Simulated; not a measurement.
# Pb8Pt2, RPBE: a self-consistent calculation at fixed positions

Program: an electronic-structure code (development build), plane waves with its own PAW datasets. The cell is a slab in vacuum. It was generated, and needn't be a real material.

## Input

Lengths are in Å, energies in eV and positions fractional. Keys for the starting density, mixing and convergence are left out.

```yaml
crystal:
  lattice:
    - [6.064802, 0.0, 0.0]
    - [-0.101628, -9.564487, 0.0]
    - [0.0, 0.0, 20.32515695]
  atoms:
    - { symbol: Pb, position: [0.255752, 0.758218, 0.43633253] }
    - { symbol: Pb, position: [0.220354, 0.595227, 0.58179905] }
    - { symbol: Pb, position: [0.282078, 0.412407, 0.42162069] }
    - { symbol: Pb, position: [0.254139, 0.075049, 0.51934484] }
    - { symbol: Pb, position: [0.746046, 0.588527, 0.51484357] }
    - { symbol: Pb, position: [0.725078, 0.928518, 0.41820095] }
    - { symbol: Pb, position: [0.763857, 0.085213, 0.58012922] }
    - { symbol: Pb, position: [0.725685, 0.284102, 0.4340572] }
    - { symbol: Pt, position: [0.052247, 0.345277, 0.54710842] }
    - { symbol: Pt, position: [0.983793, 0.83461, 0.54094256] }
kpoints:
  mp_grid: { grid: [3, 2, 1], shift: [0.5, 0.5, 0.0] }
magnetization:
  spin_polarized: false
scf:
  occupations: { method: methfessel_paxton, width: 0.0252 }
  lower_state_search: "off"
hamiltonian:
  pseudopotentials: { kind: paw }
  xc: rpbe
efield:
  axis: 3
  dipole_correction: true
  amplitude: 0.177
basis:
  ecutwfc: 420
```

## Result

- Free energy: -120445.3015 eV per cell, -12044.5302 eV per atom (its zero depends on the PAW datasets)
- Energy extrapolated to zero smearing: -120445.3016 eV per cell
- Valence electrons: 148
- k-points at the start of the run: 3
- Spin: not polarised

Electrons near each atom are the smooth valence density's integral over a sphere (radii in Å: Pb 1.40, Pt 1.40). The spheres may overlap, only waves up to 11 Å⁻¹ are summed, and the values aren't ionic charges.

| Atom | Electrons |
|---|---|
| Pb 1 | 11.98 |
| Pb 2 | 12.01 |
| Pb 3 | 11.94 |
| Pb 4 | 11.95 |
| Pb 5 | 11.95 |
| Pb 6 | 11.89 |
| Pb 7 | 11.94 |
| Pb 8 | 11.96 |
| Pt 9 | 16.85 |
| Pt 10 | 16.94 |

Long-wave Fourier components of the smooth valence density, as the integral over the cell of the density times exp(-iG·r), in electrons:

| h k l | d, Å | Re | Im |
|---|---|---|---|
| 0 0 1 | 20.325 | -135 | 1.83 |
| 0 0 2 | 10.163 | 101 | -4.67 |
| 0 1 0 | 9.565 | -1.45 | 1.37 |
| 0 1 1 | 8.654 | 0.93 | -1.29 |
| 0 1 -1 | 8.654 | 1.78 | -1.70 |
| 0 1 2 | 6.965 | -0.35 | 1.28 |
| 0 1 -2 | 6.965 | -1.74 | 2.43 |
| 0 0 3 | 6.775 | -55.8 | 8.85 |
| 1 0 0 | 6.064 | 27.0 | -3.41 |
| 1 0 1 | 5.811 | -24.0 | 15.9 |
| 1 0 -1 | 5.811 | -27.6 | -9.25 |
| 0 1 3 | 5.529 | -0.18 | -1.21 |
| 0 1 -3 | 5.529 | 1.26 | -3.53 |
| 1 0 2 | 5.208 | 19.4 | -25.6 |

This state isn't known to be the ground state.
